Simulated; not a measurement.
# SnMnF6, a composed functional: a self-consistent calculation at fixed positions

Program: an electronic-structure code (development build), plane waves with its own PAW datasets. The cell is disordered. It was generated, and needn't be a real material.

## Input

Lengths are in Å, energies in eV and positions fractional. Keys for the starting density, mixing and convergence are left out.

```yaml
crystal:
  lattice:
    - [4.756368, -0.131149, 1.360423]
    - [-0.201809, 4.577055, 3.620801]
    - [0.249944, -1.028822, 5.529438]
  atoms:
    - { symbol: Sn, position: [0.561846, 0.032803, 0.434903] }
    - { symbol: Mn, position: [0.106132, 0.508939, 0.066771] }
    - { symbol: F, position: [0.511529, 0.157617, 0.885875] }
    - { symbol: F, position: [0.699143, 0.523121, 0.763805] }
    - { symbol: F, position: [0.982384, 0.121554, 0.635582] }
    - { symbol: F, position: [0.258073, 0.406135, 0.60092] }
    - { symbol: F, position: [0.067725, 0.778493, 0.515486] }
    - { symbol: F, position: [0.089457, 0.98577, 0.080472] }
kpoints:
  mp_grid: { grid: [4, 4, 4], shift: [0.0, 0.0, 0.0] }
magnetization:
  spin_polarized: false
scf:
  occupations: { method: fermi_dirac }
  lower_state_search: "off"
hamiltonian:
  pseudopotentials: { kind: paw }
  xc: { exchange: r2scan, correlation: pbesol }
basis:
  ecutwfc: 500
```

## Result

- Free energy: -14805.2460 eV per cell, -1850.6557 eV per atom (its zero depends on the PAW datasets)
- Energy extrapolated to zero smearing: -14805.0144 eV per cell
- Valence electrons: 71
- k-points at the start of the run: 36
- Spin: not polarised

Electrons near each atom are the smooth valence density's integral over a sphere (radii in Å: Sn 1.40, Mn 1.40, F 0.96). The spheres may overlap, only waves up to 11 Å⁻¹ are summed, and the values aren't ionic charges.

| Atom | Electrons |
|---|---|
| Sn 1 | 11.61 |
| Mn 2 | 13.30 |
| F 3 | 6.50 |
| F 4 | 6.54 |
| F 5 | 6.54 |
| F 6 | 6.52 |
| F 7 | 6.53 |
| F 8 | 6.55 |

Long-wave Fourier components of the smooth valence density, as its integral over the cell times exp(-iG·r), in electrons:

| h k l | d, Å | Re | Im |
|---|---|---|---|
| 0 1 0 | 5.169 | 2.21 | -7.24 |
| 0 0 1 | 4.758 | -3.23 | 7.62 |
| 0 1 1 | 4.729 | -5.68 | -7.14 |
| 1 0 0 | 4.690 | 8.91 | -8.84 |
| 1 0 1 | 3.990 | 1.13 | -8.57 |
| 1 1 1 | 3.881 | 3.44 | 1.66 |
| 1 -1 0 | 3.539 | -8.28 | -1.91 |
| 1 1 0 | 3.411 | -7.04 | 15.1 |
| 1 -1 -1 | 2.962 | -6.41 | -12.7 |
| 1 0 -1 | 2.930 | 10.8 | -0.66 |
| 0 1 -1 | 2.905 | -15.6 | 3.38 |
| 0 2 1 | 2.885 | 13.6 | -8.23 |
| 1 -1 1 | 2.731 | 1.06 | 5.44 |
| 1 1 2 | 2.720 | -8.16 | 9.94 |

This state isn't known to be the ground state.
